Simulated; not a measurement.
# F6AuO2Se2Li2Ir2, PBE: a self-consistent calculation at fixed positions

Program: an electronic-structure code (development build), plane waves with its own PAW datasets. The cell is a stack of two films. It was generated, and needn't be a real material.

## Input

Lengths are in Å, energies in eV and positions fractional. Keys for the starting density, mixing and convergence are left out.

```yaml
crystal:
  lattice:
    - [4.702392, -0.010146, -0.034855]
    - [-0.501623, 4.772143, 0.023041]
    - [-0.085369, 0.047782, 11.975328]
  atoms:
    - { symbol: F, position: [0.990722, 0.444521, 0.327155] }
    - { symbol: F, position: [0.483263, 0.097483, 0.243992] }
    - { symbol: F, position: [0.10609, 0.954018, 0.427959] }
    - { symbol: F, position: [0.354853, 0.596324, 0.142122] }
    - { symbol: Au, position: [0.244023, 0.788131, 0.286861] }
    - { symbol: O, position: [0.755179, 0.350314, 0.072844] }
    - { symbol: O, position: [0.926548, 0.264758, 0.036929] }
    - { symbol: F, position: [0.529332, 0.670382, 0.396507] }
    - { symbol: F, position: [0.975789, 0.888343, 0.178939] }
    - { symbol: Se, position: [0.357821, 0.672965, 0.532863] }
    - { symbol: Se, position: [0.856566, 0.171779, 0.784576] }
    - { symbol: Li, position: [0.861297, 0.657131, 0.658113] }
    - { symbol: Li, position: [0.350597, 0.167564, 0.903049] }
    - { symbol: Ir, position: [0.36087, 0.179005, 0.656212] }
    - { symbol: Ir, position: [0.855408, 0.672374, 0.901642] }
kpoints:
  mp_grid: { grid: [4, 4, 2], shift: [0.5, 0.0, 0.0] }
magnetization:
  spin_polarized: false
scf:
  occupations: { method: fermi_dirac }
  lower_state_search: "off"
hamiltonian:
  pseudopotentials: { kind: paw }
  xc: pbe
basis:
  ecutwfc: 420
```

## Result

- Free energy: -54331.1385 eV per cell, -3622.0759 eV per atom (its zero depends on the PAW datasets)
- Energy extrapolated to zero smearing: -54330.9585 eV per cell
- Valence electrons: 145
- k-points at the start of the run: 16
- Spin: not polarised

Electrons near each atom are the smooth valence density's integral over a sphere (radii in Å: F 0.96, Au 1.40, O 0.95, Se 1.40, Li 1.40, Ir 1.40). The spheres may overlap, only waves up to 11 Å⁻¹ are summed, and the values aren't ionic charges.

| Atom | Electrons |
|---|---|
| F 1 | 6.63 |
| F 2 | 6.71 |
| F 3 | 6.64 |
| F 4 | 6.60 |
| Au 5 | 18.49 |
| O 6 | 6.53 |
| O 7 | 6.54 |
| F 8 | 6.73 |
| F 9 | 6.68 |
| Se 10 | 15.09 |
| Se 11 | 14.85 |
| Li 12 | 2.50 |
| Li 13 | 2.39 |
| Ir 14 | 15.51 |
| Ir 15 | 15.50 |

Long-wave Fourier components of the smooth valence density, as its integral over the cell times exp(-iG·r), in electrons:

| h k l | d, Å | Re | Im |
|---|---|---|---|
| 0 0 1 | 11.974 | -7.41 | -8.22 |
| 0 0 2 | 5.987 | -17.7 | 6.01 |
| 0 1 0 | 4.771 | 1.34 | 14.3 |
| 1 0 0 | 4.675 | 6.28 | -14.4 |
| 0 1 1 | 4.444 | 22.8 | -10.4 |
| 0 1 -1 | 4.420 | -31.8 | -15.4 |
| 1 0 -1 | 4.375 | 42.5 | 30.9 |
| 1 0 1 | 4.335 | -0.81 | 35.3 |
| 0 0 3 | 3.991 | 0.59 | 10.6 |
| 0 1 2 | 3.746 | -36.1 | 10.2 |
| 0 1 -2 | 3.717 | -1.85 | 13.1 |
| 1 0 -2 | 3.709 | 9.04 | -15.2 |
| 1 0 2 | 3.661 | -18.8 | 22.0 |
| 1 -1 0 | 3.533 | -14.8 | -4.58 |

This state isn't known to be the ground state.
